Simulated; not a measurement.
# N8Si4Zn4, PBE: a self-consistent calculation at fixed positions

Program: an electronic-structure code (development build), plane waves with its own PAW datasets. The cell is disordered. It was generated, and needn't be a real material.

## Input

Lengths are in Å, energies in eV and positions fractional. Keys for the starting density, mixing and convergence are left out.

```yaml
crystal:
  lattice:
    - [5.047672, 0.358071, -0.423287]
    - [-0.111829, 5.386964, 0.065656]
    - [-0.05324, -0.595901, 6.554902]
  atoms:
    - { symbol: "N", position: [0.951923, 0.288591, 0.487738] }
    - { symbol: "N", position: [0.31598, 0.220353, 0.810803] }
    - { symbol: "N", position: [0.852925, 0.963164, 0.539944] }
    - { symbol: "N", position: [0.569916, 0.953136, 0.85537] }
    - { symbol: "N", position: [0.352611, 0.141763, 0.529096] }
    - { symbol: "N", position: [0.829116, 0.060138, 0.266873] }
    - { symbol: "N", position: [0.105454, 0.584165, 0.335702] }
    - { symbol: "N", position: [0.522722, 0.156876, 0.096209] }
    - { symbol: Si, position: [0.696572, 0.488114, 0.249158] }
    - { symbol: Si, position: [0.064514, 0.635966, 0.661177] }
    - { symbol: Si, position: [0.314651, 0.895516, 0.250631] }
    - { symbol: Si, position: [0.408534, 0.615745, 0.949796] }
    - { symbol: Zn, position: [0.918704, 0.746671, 0.014992] }
    - { symbol: Zn, position: [0.088857, 0.272078, 0.088309] }
    - { symbol: Zn, position: [0.737402, 0.310042, 0.774121] }
    - { symbol: Zn, position: [0.534963, 0.687306, 0.575715] }
kpoints:
  mp_grid: { grid: [4, 4, 3], shift: [0.5, 0.0, 0.5] }
magnetization:
  spin_polarized: false
scf:
  occupations: { method: fermi_dirac }
  lower_state_search: "off"
hamiltonian:
  pseudopotentials: { kind: paw }
  xc: pbe
basis:
  ecutwfc: 420
```

## Result

- Free energy: -18866.4168 eV per cell, -1179.1511 eV per atom (its zero depends on the PAW datasets)
- Energy extrapolated to zero smearing: -18866.3136 eV per cell
- Valence electrons: 104
- k-points at the start of the run: 24
- Spin: not polarised

Electrons near each atom are the smooth valence density's integral over a sphere (radii in Å: N 1.02, Si 1.40, Zn 1.40). The spheres may overlap, only waves up to 11 Å⁻¹ are summed, and the values aren't ionic charges.

| Atom | Electrons |
|---|---|
| N 1 | 4.51 |
| N 2 | 4.50 |
| N 3 | 4.48 |
| N 4 | 4.59 |
| N 5 | 4.39 |
| N 6 | 4.53 |
| N 7 | 4.66 |
| N 8 | 4.61 |
| Si 9 | 3.46 |
| Si 10 | 3.43 |
| Si 11 | 3.42 |
| Si 12 | 3.58 |
| Zn 13 | 11.49 |
| Zn 14 | 11.50 |
| Zn 15 | 11.37 |
| Zn 16 | 11.47 |

Long-wave Fourier components of the smooth valence density, as the integral over the cell of the density times exp(-iG·r), in electrons:

| h k l | d, Å | Re | Im |
|---|---|---|---|
| 0 0 1 | 6.533 | 5.30 | 4.90 |
| 0 1 0 | 5.367 | -0.22 | -7.43 |
| 1 0 0 | 5.050 | 4.92 | 10.7 |
| 0 1 -1 | 4.306 | -0.04 | -3.31 |
| 1 0 -1 | 4.190 | 17.8 | 13.9 |
| 0 1 1 | 4.005 | 2.45 | -7.89 |
| 1 0 1 | 3.825 | 1.59 | -14.9 |
| 1 1 0 | 3.756 | -7.60 | -2.43 |
| 1 -1 0 | 3.604 | -0.37 | 6.04 |
| 1 1 -1 | 3.442 | -15.2 | 5.34 |
| 0 0 2 | 3.267 | 9.77 | -10.4 |
| 1 -1 -1 | 3.179 | -4.99 | -7.74 |
| 1 -1 1 | 3.132 | 4.88 | -12.4 |
| 1 1 1 | 3.098 | -4.78 | 14.5 |

This state isn't known to be the ground state.
